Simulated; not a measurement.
# Pt4Si4Nd2, r2SCAN +U: a self-consistent calculation at fixed positions

Program: an electronic-structure code (development build), plane waves with its own PAW datasets. The cell matches entry 1538221 of the Crystallography Open Database, at 1.019 times its volume per atom.

## Input

Lengths are in Å, energies in eV and positions fractional. Keys for the starting density, mixing and convergence are left out.

```yaml
crystal:
  lattice:
    - [-2.129516, 2.129516, 4.92042455]
    - [4.259032, -4.259032, 9.84084911]
    - [2.129516, 2.129516, -4.92042455]
  atoms:
    - { symbol: Pt, position: [0.75, 0.125, 0.5] }
    - { symbol: Pt, position: [0.75, 0.625, 0.5] }
    - { symbol: Pt, position: [0.25, 0.375, 0.5] }
    - { symbol: Pt, position: [0.25, 0.875, 0.5] }
    - { symbol: Si, position: [0.375, 0.1875, 0.0] }
    - { symbol: Si, position: [0.375, 0.6875, 0.0] }
    - { symbol: Si, position: [0.625, 0.3125, 0.0] }
    - { symbol: Si, position: [0.625, 0.8125, 0.0] }
    - { symbol: Nd, position: [0.0, 0.0, 0.0], spin: 3.0 }
    - { symbol: Nd, position: [0.0, 0.5, 0.0], spin: -3.0 }
kpoints:
  mp_grid: { grid: [5, 3, 6], shift: [0.0, 0.0, 0.0] }
magnetization:
  spin_polarized: true
scf:
  occupations: { method: fermi_dirac }
hamiltonian:
  pseudopotentials: { kind: paw }
  xc: r2scan
  hubbard:
    projectors: all-electron-ortho-atomic
    sites: [{ species: Nd, l: f, u_eff: 5.49 }]
basis:
  ecutwfc: 500
```

## Result

- Free energy: -67404.0762 eV per cell, -6740.4076 eV per atom (its zero depends on the PAW datasets)
- Energy extrapolated to zero smearing: -67403.9967 eV per cell
- Valence electrons: 116
- k-points at the start of the run: 46
- Spin: collinear
- Total spin moment of the cell: about 0.0 μB

Electrons near each atom are the smooth valence density's integral over a sphere (radii in Å: Pt 1.40, Si 1.40, Nd 1.40). The spheres may overlap, only waves up to 11 Å⁻¹ are summed, and the values aren't ionic charges. The spin moments are the program's own, from other spheres that don't overlap.

| Atom | Electrons | Spin moment, μB |
|---|---|---|
| Pt 1 | 17.26 | 0.00 |
| Pt 2 | 17.26 | 0.00 |
| Pt 3 | 17.26 | 0.00 |
| Pt 4 | 17.26 | 0.00 |
| Si 5 | 3.76 | 0.00 |
| Si 6 | 3.76 | 0.00 |
| Si 7 | 3.76 | 0.00 |
| Si 8 | 3.76 | 0.00 |
| Nd 9 | 11.43 | 3.07 |
| Nd 10 | 11.43 | -3.07 |

Long-wave Fourier components of the smooth valence density, as the integral over the cell of the density times exp(-iG·r), in electrons:

| h k l | d, Å | Re | Im |
|---|---|---|---|
| 1 2 -1 | 4.920 | -38.8 | 0.00 |
| 0 2 0 | 3.909 | 11.7 | 0.00 |
| 0 2 -1 | 3.909 | 11.7 | 0.00 |
| 1 0 0 | 3.909 | 11.7 | 0.00 |
| 1 0 -1 | 3.909 | 11.7 | 0.00 |
| 0 0 1 | 3.012 | -26.6 | 0.00 |
| 1 -2 0 | 3.012 | -26.6 | 0.00 |
| 1 4 -1 | 2.599 | 12.2 | 0.00 |
| 1 4 -2 | 2.599 | 12.2 | 0.00 |
| 2 2 -1 | 2.599 | 12.2 | 0.00 |
| 2 2 -2 | 2.599 | 12.2 | 0.00 |
| 0 4 -1 | 2.569 | 47.2 | 0.00 |
| 1 2 0 | 2.569 | 47.2 | 0.00 |
| 2 0 -1 | 2.569 | 47.2 | 0.00 |

This state isn't known to be the ground state. An open f shell has many self-consistent states, and a run often ends in a higher one.
